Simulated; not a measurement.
# Mo2P3Er2, r2SCAN: a self-consistent calculation at fixed positions

Program: an electronic-structure code (development build), plane waves with its own PAW datasets. The cell is a known structure type with other elements put in, at an estimated volume. It was generated, and needn't be a real material.

## Input

Lengths are in Å, energies in eV and positions fractional. Keys for the starting density, mixing and convergence are left out.

```yaml
crystal:
  lattice:
    - [0.0, 3.61549164, 0.0]
    - [6.31520057, -1.80774582, 0.0]
    - [2.23552264, 0.0, -5.73972406]
  atoms:
    - { symbol: Mo, position: [0.1516, 0.3032, 0.6722] }
    - { symbol: Mo, position: [0.8484, 0.6968, 0.3278] }
    - { symbol: P, position: [0.0, 0.0, 0.0] }
    - { symbol: Er, position: [0.3896, 0.7792, 0.8278] }
    - { symbol: Er, position: [0.6104, 0.2208, 0.1722] }
    - { symbol: P, position: [0.7511, 0.5022, 0.7382] }
    - { symbol: P, position: [0.2489, 0.4978, 0.2618] }
kpoints:
  mp_grid: { grid: [5, 3, 3], shift: [0.5, 0.5, 0.5] }
magnetization:
  spin_polarized: true
scf:
  occupations: { method: gaussian, width: 0.0375 }
hamiltonian:
  pseudopotentials: { kind: paw }
  xc: r2scan
basis:
  ecutwfc: 500
```

## Result

- Free energy: -36417.9617 eV per cell, -5202.5660 eV per atom (its zero depends on the PAW datasets)
- Energy extrapolated to zero smearing: -36417.9610 eV per cell
- Valence electrons: 87
- k-points at the start of the run: 23
- Spin: collinear
- Total spin moment of the cell: about 5.3 μB

Electrons near each atom are the smooth valence density's integral over a sphere (radii in Å: Mo 1.40, P 1.39, Er 1.40). The spheres may overlap, only waves up to 11 Å⁻¹ are summed, and the values aren't ionic charges. The spin moments are the program's own, from other spheres that don't overlap.

| Atom | Electrons | Spin moment, μB |
|---|---|---|
| Mo 1 | 13.02 | -0.12 |
| Mo 2 | 13.02 | -0.12 |
| P 3 | 5.35 | -0.01 |
| Er 4 | 19.98 | 2.88 |
| Er 5 | 19.98 | 2.88 |
| P 6 | 5.30 | -0.01 |
| P 7 | 5.30 | -0.01 |

Long-wave Fourier components of the smooth valence density, as its integral over the cell times exp(-iG·r), in electrons:

| h k l | d, Å | Re | Im |
|---|---|---|---|
| 0 1 0 | 5.885 | -4.63 | 0.00 |
| 0 0 1 | 5.740 | 10.3 | 0.00 |
| 0 1 1 | 5.147 | -2.80 | 0.00 |
| 0 1 -1 | 3.520 | 20.7 | 0.00 |
| 1 0 0 | 3.456 | -11.4 | 0.00 |
| 1 -1 0 | 3.456 | -11.4 | 0.00 |
| 0 2 1 | 3.118 | -23.3 | 0.00 |
| 1 0 1 | 3.111 | 11.2 | 0.00 |
| 1 -1 -1 | 3.111 | 11.2 | 0.00 |
| 0 1 2 | 3.053 | -30.3 | 0.00 |
| 0 2 0 | 2.942 | -33.0 | 0.00 |
| 0 0 2 | 2.870 | -25.4 | 0.00 |
| 1 0 -1 | 2.830 | -35.3 | 0.00 |
| 1 -1 1 | 2.830 | -35.3 | 0.00 |

This state isn't known to be the ground state. An open f shell has many self-consistent states, and a run often ends in a higher one.
